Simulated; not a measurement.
# Fe4Si2, PBE: a self-consistent calculation at fixed positions

Program: an electronic-structure code (development build), plane waves with its own PAW datasets. The cell is strained, with displaced atoms. It was generated, and needn't be a real material.

## Input

Lengths are in Å, energies in eV and positions fractional. Keys for the starting density, mixing and convergence are left out.

```yaml
crystal:
  lattice:
    - [1.952787, 3.488988, -0.008658]
    - [-2.086197, 3.566013, -0.015549]
    - [0.008648, -0.017539, 5.22878]
  atoms:
    - { symbol: Fe, position: [0.024136, 0.98172, 0.971072] }
    - { symbol: Fe, position: [0.019041, 0.992286, 0.47904] }
    - { symbol: Fe, position: [0.332736, 0.387111, 0.792519] }
    - { symbol: Fe, position: [0.674335, 0.727858, 0.22169] }
    - { symbol: Si, position: [0.261538, 0.396896, 0.276853] }
    - { symbol: Si, position: [0.658049, 0.621887, 0.68787] }
kpoints:
  mp_grid: { grid: [5, 5, 4], shift: [0.0, 0.5, 0.5] }
magnetization:
  spin_polarized: false
scf:
  occupations: { method: fermi_dirac }
  lower_state_search: "off"
hamiltonian:
  pseudopotentials: { kind: paw }
  xc: pbe
basis:
  ecutwfc: 420
```

## Result

- Free energy: -19192.7156 eV per cell, -3198.7859 eV per atom (its zero depends on the PAW datasets)
- Energy extrapolated to zero smearing: -19192.5116 eV per cell
- Valence electrons: 72
- k-points at the start of the run: 50
- Spin: not polarised

Electrons near each atom are the smooth valence density's integral over a sphere (radii in Å: Fe 1.40, Si 1.40). The spheres may overlap, only waves up to 11 Å⁻¹ are summed, and the values aren't ionic charges.

| Atom | Electrons |
|---|---|
| Fe 1 | 15.82 |
| Fe 2 | 15.94 |
| Fe 3 | 16.16 |
| Fe 4 | 16.16 |
| Si 5 | 3.90 |
| Si 6 | 3.87 |

Long-wave Fourier components of the smooth valence density, as its integral over the cell times exp(-iG·r), in electrons:

| h k l | d, Å | Re | Im |
|---|---|---|---|
| 0 0 1 | 5.229 | 4.67 | 0.24 |
| 0 1 0 | 3.562 | 11.2 | 6.50 |
| 1 1 0 | 3.526 | 11.2 | 3.51 |
| 1 0 0 | 3.447 | 11.8 | -3.32 |
| 0 1 -1 | 2.952 | -19.1 | 6.73 |
| 0 1 1 | 2.935 | 14.5 | -5.56 |
| 1 1 -1 | 2.932 | 13.3 | -5.69 |
| 1 1 1 | 2.914 | -17.5 | 10.5 |
| 1 0 -1 | 2.879 | -20.0 | -1.02 |
| 1 0 1 | 2.877 | 15.4 | -1.57 |
| 0 0 2 | 2.614 | -0.16 | 7.94 |
| 0 1 -2 | 2.114 | 18.4 | -4.33 |
| 1 1 -2 | 2.107 | 30.9 | -10.6 |
| 0 1 2 | 2.101 | 29.2 | 0.59 |

This state isn't known to be the ground state.
